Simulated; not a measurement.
# K4Na2F12Mo, r2SCAN: a self-consistent calculation at fixed positions

Program: an electronic-structure code (development build), plane waves with its own PAW datasets. The cell is a crystal's, with a point defect. It was generated, and needn't be a real material.

## Input

Lengths are in Å, energies in eV and positions fractional. Keys for the starting density, mixing and convergence are left out.

```yaml
crystal:
  lattice:
    - [-4.145035, 0.010169, 4.17148]
    - [4.143985, 0.004868, 4.17043]
    - [-0.005301, 8.312959, 0.015037]
  atoms:
    - { symbol: K, position: [0.994466, 0.498713, 0.244848] }
    - { symbol: K, position: [0.480756, 0.010922, 0.75781] }
    - { symbol: K, position: [0.98361, 0.473458, 0.745821] }
    - { symbol: K, position: [0.509963, 0.007905, 0.254691] }
    - { symbol: Na, position: [0.986831, 0.979576, 0.493955] }
    - { symbol: Na, position: [0.481265, 0.495738, 0.984558] }
    - { symbol: F, position: [0.287086, 0.73809, 0.48363] }
    - { symbol: F, position: [0.74491, 0.239031, 0.001795] }
    - { symbol: F, position: [0.010051, 0.008752, 0.245359] }
    - { symbol: F, position: [0.486146, 0.515897, 0.745724] }
    - { symbol: F, position: [0.230134, 0.736408, 0.00706] }
    - { symbol: F, position: [0.714996, 0.262506, 0.477926] }
    - { symbol: F, position: [0.043875, 0.010691, 0.759351] }
    - { symbol: F, position: [0.524074, 0.490399, 0.249825] }
    - { symbol: F, position: [0.247476, 0.249419, 0.020098] }
    - { symbol: F, position: [0.738991, 0.734602, 0.506982] }
    - { symbol: F, position: [0.265285, 0.265045, 0.503197] }
    - { symbol: F, position: [0.766541, 0.748901, 0.001423] }
    - { symbol: Mo, position: [0.9829, 0.974802, 0.985454] }
kpoints:
  mp_grid: { grid: [3, 3, 2], shift: [0.0, 0.0, 0.0] }
magnetization:
  spin_polarized: false
scf:
  occupations: { method: fermi_dirac }
  lower_state_search: "off"
hamiltonian:
  pseudopotentials: { kind: paw }
  xc: r2scan
basis:
  ecutwfc: 500
```

## Result

- Free energy: -23841.2832 eV per cell, -1254.8044 eV per atom (its zero depends on the PAW datasets)
- Energy extrapolated to zero smearing: -23840.9150 eV per cell
- Valence electrons: 152
- k-points at the start of the run: 10
- Spin: not polarised

Electrons near each atom are the smooth valence density's integral over a sphere (radii in Å: K 1.40, Na 1.40, F 0.96, Mo 1.40). The spheres may overlap, only waves up to 11 Å⁻¹ are summed, and the values aren't ionic charges.

| Atom | Electrons |
|---|---|
| K 1 | 7.82 |
| K 2 | 7.82 |
| K 3 | 7.81 |
| K 4 | 7.82 |
| Na 5 | 8.66 |
| Na 6 | 8.97 |
| F 7 | 6.55 |
| F 8 | 6.71 |
| F 9 | 6.68 |
| F 10 | 6.65 |
| F 11 | 6.73 |
| F 12 | 6.56 |
| F 13 | 6.74 |
| F 14 | 6.60 |
| F 15 | 6.70 |
| F 16 | 6.60 |
| F 17 | 6.56 |
| F 18 | 6.76 |
| Mo 19 | 12.76 |

Long-wave Fourier components of the smooth valence density, as its integral over the cell times exp(-iG·r), in electrons:

| h k l | d, Å | Re | Im |
|---|---|---|---|
| 0 0 1 | 8.313 | 12.5 | -1.04 |
| 1 0 0 | 5.880 | 7.93 | -0.36 |
| 0 1 0 | 5.879 | 8.29 | -0.26 |
| 1 0 1 | 4.809 | 3.74 | -0.91 |
| 0 1 1 | 4.804 | -3.00 | 0.17 |
| 0 1 -1 | 4.796 | -1.40 | 0.29 |
| 1 0 -1 | 4.793 | -1.87 | -0.43 |
| 1 1 0 | 4.171 | 23.4 | 2.54 |
| 0 0 2 | 4.157 | 23.2 | 3.83 |
| 1 -1 0 | 4.144 | 24.3 | -3.25 |
| 1 1 1 | 3.733 | 11.8 | 3.79 |
| 1 1 -1 | 3.723 | 5.86 | 4.25 |
| 1 -1 1 | 3.711 | 7.55 | 2.42 |
| 1 -1 -1 | 3.707 | 8.87 | -2.71 |

This state isn't known to be the ground state.
